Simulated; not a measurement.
# Nb3Ge6, BLYP: a self-consistent calculation at fixed positions

Program: an electronic-structure code (development build), plane waves with its own PAW datasets. The cell is strained, with displaced atoms. It was generated, and needn't be a real material.

## Input

Lengths are in Å, energies in eV and positions fractional. Keys for the starting density, mixing and convergence are left out.

```yaml
crystal:
  lattice:
    - [2.709165, 4.274722, -0.116004]
    - [-2.619282, 4.222828, -0.142935]
    - [0.036774, -0.204139, 6.977831]
  atoms:
    - { symbol: Nb, position: [0.471996, 0.510021, 0.489928] }
    - { symbol: Nb, position: [0.487729, 0.002261, 0.781072] }
    - { symbol: Nb, position: [0.059627, 0.459172, 0.171604] }
    - { symbol: Ge, position: [0.153878, 0.175379, 0.495698] }
    - { symbol: Ge, position: [0.861919, 0.338911, 0.813231] }
    - { symbol: Ge, position: [0.646534, 0.160921, 0.14546] }
    - { symbol: Ge, position: [0.895664, 0.879969, 0.485125] }
    - { symbol: Ge, position: [0.160366, 0.659014, 0.852997] }
    - { symbol: Ge, position: [0.43205, 0.704562, 0.156162] }
kpoints:
  mp_grid: { grid: [4, 4, 3], shift: [0.5, 0.0, 0.0] }
magnetization:
  spin_polarized: true
  magnetic_field: -127.18
scf:
  occupations: { method: fermi_dirac }
hamiltonian:
  pseudopotentials: { kind: paw }
  xc: blyp
basis:
  ecutwfc: 420
```

## Result

- Free energy: -39524.8152 eV per cell, -4391.6461 eV per atom (its zero depends on the PAW datasets)
- Energy extrapolated to zero smearing: -39524.7419 eV per cell
- Valence electrons: 123
- k-points at the start of the run: 24
- Spin: collinear
- Total spin moment of the cell: about -0.1 μB

Electrons near each atom are the smooth valence density's integral over a sphere (radii in Å: Nb 1.40, Ge 1.40). The spheres may overlap, only waves up to 11 Å⁻¹ are summed, and the values aren't ionic charges. The spin moments are the program's own, from other spheres that don't overlap.

| Atom | Electrons | Spin moment, μB |
|---|---|---|
| Nb 1 | 11.36 | -0.01 |
| Nb 2 | 11.33 | -0.01 |
| Nb 3 | 11.43 | -0.01 |
| Ge 4 | 13.36 | 0.00 |
| Ge 5 | 13.11 | 0.00 |
| Ge 6 | 13.12 | 0.00 |
| Ge 7 | 13.15 | 0.00 |
| Ge 8 | 13.12 | 0.00 |
| Ge 9 | 13.26 | 0.00 |

Long-wave Fourier components of the smooth valence density, as the integral over the cell of the density times exp(-iG·r), in electrons:

| h k l | d, Å | Re | Im |
|---|---|---|---|
| 0 0 1 | 6.968 | -1.72 | 0.10 |
| 1 0 0 | 4.555 | 1.90 | -5.01 |
| 0 1 0 | 4.470 | -4.94 | -3.14 |
| 1 1 0 | 4.242 | 6.92 | 4.30 |
| 1 0 -1 | 3.852 | -8.57 | -6.10 |
| 0 1 -1 | 3.834 | -11.9 | -0.43 |
| 1 0 1 | 3.774 | -6.65 | 11.6 |
| 1 1 -1 | 3.724 | -5.15 | 5.50 |
| 0 1 1 | 3.694 | -9.24 | 5.78 |
| 1 1 1 | 3.531 | 5.21 | -1.69 |
| 0 0 2 | 3.484 | 0.01 | -2.37 |
| 0 1 -2 | 2.804 | 10.2 | 3.95 |
| 1 0 -2 | 2.798 | 4.22 | -20.7 |
| 1 1 -2 | 2.775 | 6.53 | 5.26 |

This state isn't known to be the ground state.
